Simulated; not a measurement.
# Sb3Ti2CuRh2Ga4Li2, r2SCAN: a self-consistent calculation at fixed positions

Program: an electronic-structure code (development build), plane waves with its own PAW datasets. The cell is a stack of two films. It was generated, and needn't be a real material.

## Input

Lengths are in Å, energies in eV and positions fractional. Keys for the starting density, mixing and convergence are left out.

```yaml
crystal:
  lattice:
    - [4.074759, -0.055721, -0.01421]
    - [-0.055721, 4.305832, -0.051963]
    - [-0.051896, -0.18977, 14.932859]
  atoms:
    - { symbol: Sb, position: [0.752804, 0.714906, 0.137636] }
    - { symbol: Sb, position: [0.254647, 0.177068, 0.256296] }
    - { symbol: Ti, position: [0.740965, 0.72839, 0.315489] }
    - { symbol: Ti, position: [0.240639, 0.211048, 0.084032] }
    - { symbol: Sb, position: [0.275678, 0.73084, 0.460792] }
    - { symbol: Cu, position: [0.716811, 0.196173, 0.461012] }
    - { symbol: Rh, position: [0.284152, 0.103168, 0.608537] }
    - { symbol: Rh, position: [0.800577, 0.61104, 0.810403] }
    - { symbol: Ga, position: [0.763996, 0.085726, 0.695809] }
    - { symbol: Ga, position: [0.356611, 0.565455, 0.923232] }
    - { symbol: Ga, position: [0.281721, 0.579997, 0.698311] }
    - { symbol: Ga, position: [0.860325, 0.095385, 0.916159] }
    - { symbol: Li, position: [0.842297, 0.574295, 0.589537] }
    - { symbol: Li, position: [0.319862, 0.073561, 0.820938] }
kpoints:
  mp_grid: { grid: [5, 4, 2], shift: [0.5, 0.5, 0.5] }
magnetization:
  spin_polarized: false
scf:
  occupations: { method: fermi_dirac }
  lower_state_search: "off"
hamiltonian:
  pseudopotentials: { kind: paw }
  xc: r2scan
basis:
  ecutwfc: 500
```

## Result

- Free energy: -59542.3682 eV per cell, -4253.0263 eV per atom (its zero depends on the PAW datasets)
- Energy extrapolated to zero smearing: -59542.2445 eV per cell
- Valence electrons: 180
- k-points at the start of the run: 20
- Spin: not polarised

Electrons near each atom are the smooth valence density's integral over a sphere (radii in Å: Sb 1.40, Ti 1.40, Cu 1.40, Rh 1.40, Ga 1.40, Li 1.40). The spheres may overlap, only waves up to 11 Å⁻¹ are summed, and the values aren't ionic charges.

| Atom | Electrons |
|---|---|
| Sb 1 | 13.17 |
| Sb 2 | 13.20 |
| Ti 3 | 10.64 |
| Ti 4 | 10.63 |
| Sb 5 | 13.17 |
| Cu 6 | 18.31 |
| Rh 7 | 16.46 |
| Rh 8 | 16.37 |
| Ga 9 | 12.26 |
| Ga 10 | 11.97 |
| Ga 11 | 12.20 |
| Ga 12 | 11.97 |
| Li 13 | 2.97 |
| Li 14 | 3.05 |

Long-wave Fourier components of the smooth valence density, as its integral over the cell times exp(-iG·r), in electrons:

| h k l | d, Å | Re | Im |
|---|---|---|---|
| 0 0 1 | 14.929 | -12.0 | 16.2 |
| 0 0 2 | 7.465 | -4.67 | 1.75 |
| 0 0 3 | 4.976 | -9.90 | -1.72 |
| 0 1 0 | 4.304 | 6.92 | -4.86 |
| 0 1 -1 | 4.163 | -13.8 | 14.0 |
| 0 1 1 | 4.108 | -14.2 | 1.25 |
| 1 0 0 | 4.074 | -4.61 | 4.64 |
| 1 0 -1 | 3.937 | 9.06 | 0.26 |
| 1 0 1 | 3.922 | 7.61 | 5.60 |
| 0 1 -2 | 3.769 | 17.7 | -1.00 |
| 0 0 4 | 3.732 | -6.50 | 24.4 |
| 0 1 2 | 3.689 | -3.12 | -24.5 |
| 1 0 -2 | 3.587 | 16.2 | -7.19 |
| 1 0 2 | 3.565 | -26.5 | -4.58 |

This state isn't known to be the ground state.
